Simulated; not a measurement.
# Ni2Cl2O2, r2SCAN with spin-orbit coupling: a self-consistent calculation at fixed positions

Program: an electronic-structure code (development build), plane waves with its own PAW datasets. The cell is a known structure type with other elements put in, at an estimated volume. It was generated, and needn't be a real material.

## Input

Lengths are in Å, energies in eV and positions fractional. Keys for the starting density, mixing and convergence are left out.

```yaml
crystal:
  lattice:
    - [3.740264, 0.0, 0.0]
    - [0.0, 3.26531, 0.0]
    - [0.0, 0.0, 7.82685]
  atoms:
    - { symbol: Ni, position: [0.0, 0.5, 0.1148], spin: 2, spin_axis: [0.0, 0.0, 1.0] }
    - { symbol: Ni, position: [0.5, 0.0, 0.8852], spin: -2, spin_axis: [0.0, 0.0, 1.0] }
    - { symbol: Cl, position: [0.0, 0.0, 0.3279] }
    - { symbol: Cl, position: [0.5, 0.5, 0.6721] }
    - { symbol: O, position: [0.0, 0.0, 0.9542] }
    - { symbol: O, position: [0.5, 0.5, 0.0458] }
kpoints:
  mp_grid: { grid: [5, 6, 3], shift: [0.0, 0.5, 0.5] }
magnetization:
  noncollinear: true
  spin_orbit: true
scf:
  occupations: { method: gaussian, width: 0.1152 }
hamiltonian:
  pseudopotentials: { kind: paw_fr }
  xc: r2scan
total_charge: -2
basis:
  ecutwfc: 500
```

## Result

- Free energy: -14978.6020 eV per cell, -2496.4337 eV per atom (its zero depends on the PAW datasets)
- Energy extrapolated to zero smearing: -14978.6020 eV per cell
- Valence electrons: 64
- k-points at the start of the run: 24
- Spin: spinor wavefunctions
- Total spin moment of the cell: about (0.0, 0.0, 0.0) μB

Electrons near each atom are the smooth valence density's integral over a sphere (radii in Å: Ni 1.38, Cl 1.28, O 0.95). The spheres may overlap, only waves up to 11 Å⁻¹ are summed, and the values aren't ionic charges. The spin moments are the program's own, under a smooth weight round each atom that overlaps its neighbours', so an atom can show some of a neighbour's spin and they needn't add up to the total.

| Atom | Electrons | Spin moment (x, y, z), μB |
|---|---|---|
| Ni 1 | 18.12 | 0.00, 0.00, 1.48 |
| Ni 2 | 18.12 | 0.00, 0.00, -1.48 |
| Cl 3 | 6.44 | 0.00, 0.00, 0.09 |
| Cl 4 | 6.44 | 0.00, 0.00, -0.09 |
| O 5 | 5.82 | 0.00, 0.00, 0.03 |
| O 6 | 5.82 | 0.00, 0.00, -0.03 |

Long-wave Fourier components of the smooth valence density, as its integral over the cell times exp(-iG·r), in electrons:

| h k l | d, Å | Re | Im |
|---|---|---|---|
| 0 0 1 | 7.827 | 30.9 | 0.00 |
| 0 0 2 | 3.913 | 7.19 | 0.00 |
| 1 0 1 | 3.375 | 0.00 | -23.2 |
| 1 0 -1 | 3.375 | 0.00 | 23.2 |
| 0 1 1 | 3.014 | 0.00 | 14.2 |
| 0 1 -1 | 3.014 | 0.00 | -14.2 |
| 1 0 2 | 2.704 | 0.00 | -15.8 |
| 1 0 -2 | 2.704 | 0.00 | 15.8 |
| 0 0 3 | 2.609 | -3.19 | 0.00 |
| 0 1 2 | 2.507 | 0.00 | 33.2 |
| 0 1 -2 | 2.507 | 0.00 | -33.2 |
| 1 1 0 | 2.460 | -11.5 | 0.00 |
| 1 -1 0 | 2.460 | -11.5 | 0.00 |
| 1 1 1 | 2.347 | -12.7 | 0.00 |

This state isn't known to be the ground state.
